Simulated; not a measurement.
# Pd2SrZn2, a composed functional: a self-consistent calculation at fixed positions

Program: an electronic-structure code (development build), plane waves with its own PAW datasets. The cell is a known structure type with other elements put in, then strained and with its atoms displaced. It was generated, and needn't be a real material.

## Input

Lengths are in Å, energies in eV and positions fractional. Keys for the starting density, mixing and convergence are left out.

```yaml
crystal:
  lattice:
    - [-0.086428, 4.156395, 0.022868]
    - [4.251407, -0.086428, 0.020485]
    - [2.057742, 2.007357, -4.812556]
  atoms:
    - { symbol: Pd, position: [0.767307, 0.257888, 0.485636], spin: 1.0 }
    - { symbol: Pd, position: [0.296758, 0.69484, 0.47551], spin: -1.0 }
    - { symbol: Sr, position: [0.975602, 0.038038, 0.008144] }
    - { symbol: Zn, position: [0.319356, 0.299855, 0.252678] }
    - { symbol: Zn, position: [0.635763, 0.574582, 0.795145] }
kpoints:
  mp_grid: { grid: [3, 3, 2], shift: [0, 0, 0] }
magnetization:
  spin_polarized: true
scf:
  occupations: { method: fermi_dirac }
hamiltonian:
  pseudopotentials: { kind: paw }
  xc:
    exchange: hjs_pbesol
    correlation: pbesol
    exx: { coeff: 0.308, omega: 0.202 }
basis:
  ecutwfc: 420
```

## Result

The hybrid ran on the mesh above. Its free energy and density were then corrected to a 5×5×4 mesh, by adding the change that a PBEsol run showed between the two meshes.

- Free energy: -23967.0345 eV per cell, -4793.4069 eV per atom (its zero depends on the PAW datasets)
- Valence electrons: 70
- k-points at the start of the run: 10
- Spin: collinear
- Total spin moment of the cell: about 0.1 μB

Electrons near each atom are the smooth valence density's integral over a sphere (radii in Å: Pd 1.40, Sr 1.40, Zn 1.40). The spheres may overlap, only waves up to 11 Å⁻¹ are summed, and the values aren't ionic charges. The spin moments are the program's own, from other spheres that don't overlap.

| Atom | Electrons | Spin moment, μB |
|---|---|---|
| Pd 1 | 17.62 | 0.03 |
| Pd 2 | 17.54 | 0.04 |
| Sr 3 | 8.18 | 0.01 |
| Zn 4 | 12.07 | 0.00 |
| Zn 5 | 11.55 | 0.00 |

Long-wave Fourier components of the smooth valence density, as its integral over the cell times exp(-iG·r), in electrons:

| h k l | d, Å | Re | Im |
|---|---|---|---|
| 0 0 1 | 4.834 | -20.3 | -4.48 |
| 0 1 0 | 3.904 | -11.0 | -7.04 |
| 0 1 1 | 3.875 | -3.77 | -3.94 |
| 1 0 0 | 3.832 | -6.88 | -0.07 |
| 1 0 1 | 3.800 | -9.64 | 0.62 |
| 1 -1 0 | 3.033 | -0.55 | 5.28 |
| 1 1 1 | 2.911 | -3.99 | 3.61 |
| 0 1 -1 | 2.580 | 15.8 | 4.65 |
| 1 -1 -1 | 2.571 | 20.6 | -7.17 |
| 1 -1 1 | 2.568 | 26.4 | -4.79 |
| 1 0 -1 | 2.560 | 17.0 | 3.28 |
| 0 1 2 | 2.555 | 5.14 | -2.64 |
| 1 0 2 | 2.532 | 7.59 | -0.54 |
| 1 1 0 | 2.510 | 19.7 | -3.53 |

This state isn't known to be the ground state.
